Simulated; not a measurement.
# La2S2Br, a composed functional: a self-consistent calculation at fixed positions

Program: an electronic-structure code (development build), plane waves with its own PAW datasets. The cell is a known structure type with other elements put in, at an estimated volume. It was generated, and needn't be a real material.

## Input

Lengths are in Å, energies in eV and positions fractional. Keys for the starting density, mixing and convergence are left out.

```yaml
crystal:
  lattice:
    - [4.649163, 0.0, 0.0]
    - [-2.324582, 4.026297, 0.0]
    - [0.0, 0.0, 7.759765]
  atoms:
    - { symbol: La, position: [0.3333, 0.6667, 0.26589] }
    - { symbol: La, position: [0.6667, 0.3333, 0.73411] }
    - { symbol: S, position: [0.3333, 0.6667, 0.63633] }
    - { symbol: S, position: [0.6667, 0.3333, 0.36367] }
    - { symbol: Br, position: [0.0, 0.0, 0.0] }
kpoints:
  mp_grid: { grid: [5, 5, 3], shift: [0.0, 0.0, 0.0] }
magnetization:
  spin_polarized: false
scf:
  occupations: { method: fermi_dirac }
  lower_state_search: "off"
hamiltonian:
  pseudopotentials: { kind: paw }
  xc: { exchange: r2scan, correlation: pbe }
basis:
  ecutwfc: 500
```

## Result

- Free energy: -17143.4729 eV per cell, -3428.6946 eV per atom (its zero depends on the PAW datasets)
- Energy extrapolated to zero smearing: -17143.4112 eV per cell
- Valence electrons: 41
- k-points at the start of the run: 24
- Spin: not polarised

Electrons near each atom are the smooth valence density's integral over a sphere (radii in Å: La 1.40, S 1.32, Br 1.40). The spheres may overlap, only waves up to 11 Å⁻¹ are summed, and the values aren't ionic charges.

| Atom | Electrons |
|---|---|
| La 1 | 8.19 |
| La 2 | 8.19 |
| S 3 | 5.51 |
| S 4 | 5.51 |
| Br 5 | 6.14 |

Long-wave Fourier components of the smooth valence density, as its integral over the cell times exp(-iG·r), in electrons:

| h k l | d, Å | Re | Im |
|---|---|---|---|
| 0 0 1 | 7.760 | -2.86 | 0.00 |
| 1 0 0 | 4.026 | -5.56 | 0.00 |
| 0 1 0 | 4.026 | -5.56 | 0.00 |
| 1 -1 0 | 4.026 | -5.57 | 0.00 |
| 0 0 2 | 3.880 | -8.16 | 0.00 |
| 1 0 1 | 3.574 | 2.34 | 0.00 |
| 1 0 -1 | 3.574 | 10.8 | 0.00 |
| 0 1 1 | 3.574 | 10.8 | 0.00 |
| 0 1 -1 | 3.574 | 2.34 | 0.00 |
| 1 -1 1 | 3.574 | 10.8 | 0.00 |
| 1 -1 -1 | 3.574 | 2.34 | 0.00 |
| 0 1 2 | 2.794 | 9.17 | 0.00 |
| 0 1 -2 | 2.794 | 3.54 | 0.00 |
| 1 0 2 | 2.794 | 3.54 | 0.00 |

This state isn't known to be the ground state.
